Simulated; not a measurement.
# Na4Cd2Sb2S, HSE06: a self-consistent calculation at fixed positions

Program: an electronic-structure code (development build), plane waves with its own PAW datasets. The cell is a crystal's, with a point defect. It was generated, and needn't be a real material.

## Input

Lengths are in Å, energies in eV and positions fractional. Keys for the starting density, mixing and convergence are left out.

```yaml
crystal:
  lattice:
    - [5.154517, -0.060596, 0.020987]
    - [-2.629736, 4.389145, -0.078377]
    - [0.042524, -0.158828, 10.380013]
  atoms:
    - { symbol: Na, position: [0.343613, 0.647464, 0.421099] }
    - { symbol: Na, position: [0.641352, 0.342263, 0.916081] }
    - { symbol: Na, position: [0.332848, 0.65857, 0.091233] }
    - { symbol: Na, position: [0.627646, 0.295469, 0.569621] }
    - { symbol: Cd, position: [0.006555, 0.005453, 0.252129] }
    - { symbol: Cd, position: [0.020393, 0.00676, 0.732325] }
    - { symbol: Sb, position: [0.337244, 0.69455, 0.746431] }
    - { symbol: Sb, position: [0.688501, 0.342418, 0.247677] }
    - { symbol: S, position: [0.94889, 0.100944, 0.493311] }
kpoints:
  mp_grid: { grid: [3, 3, 1], shift: [0, 0, 0] }
magnetization:
  spin_polarized: false
scf:
  occupations: { method: fermi_dirac }
hamiltonian:
  pseudopotentials: { kind: paw }
  xc: hse06
basis:
  ecutwfc: 420
```

## Result

The hybrid ran on the mesh above. Its free energy and density were then corrected to a 4×4×2 mesh, by adding the change that a PBE run showed between the two meshes.

- Free energy: -36346.4228 eV per cell, -4038.4914 eV per atom (its zero depends on the PAW datasets)
- Valence electrons: 112
- k-points at the start of the run: 5
- Spin: not polarised

Electrons near each atom are the smooth valence density's integral over a sphere (radii in Å: Na 1.40, Cd 1.40, Sb 1.40, S 1.32). The spheres may overlap, only waves up to 11 Å⁻¹ are summed, and the values aren't ionic charges.

| Atom | Electrons |
|---|---|
| Na 1 | 8.32 |
| Na 2 | 8.21 |
| Na 3 | 8.23 |
| Na 4 | 8.35 |
| Cd 5 | 18.70 |
| Cd 6 | 18.68 |
| Sb 7 | 13.13 |
| Sb 8 | 13.13 |
| S 9 | 5.40 |

Long-wave Fourier components of the smooth valence density, as its integral over the cell times exp(-iG·r), in electrons:

| h k l | d, Å | Re | Im |
|---|---|---|---|
| 0 0 1 | 10.376 | -8.91 | -1.13 |
| 0 0 2 | 5.188 | -37.4 | -3.61 |
| 1 -1 0 | 4.482 | 9.33 | 1.66 |
| 1 0 0 | 4.390 | 8.24 | -2.10 |
| 0 1 0 | 4.356 | 10.9 | -3.76 |
| 1 -1 1 | 4.149 | -7.05 | -5.05 |
| 1 -1 -1 | 4.082 | -0.20 | -3.76 |
| 0 1 -1 | 4.061 | 1.13 | -0.27 |
| 1 0 -1 | 4.056 | -14.2 | 2.04 |
| 1 0 1 | 4.030 | 5.03 | -3.03 |
| 0 1 1 | 3.973 | -13.4 | 6.58 |
| 0 0 3 | 3.459 | -1.47 | 0.22 |
| 1 -1 2 | 3.430 | -20.1 | 3.07 |
| 0 1 -2 | 3.388 | -25.1 | 0.59 |

This state isn't known to be the ground state.
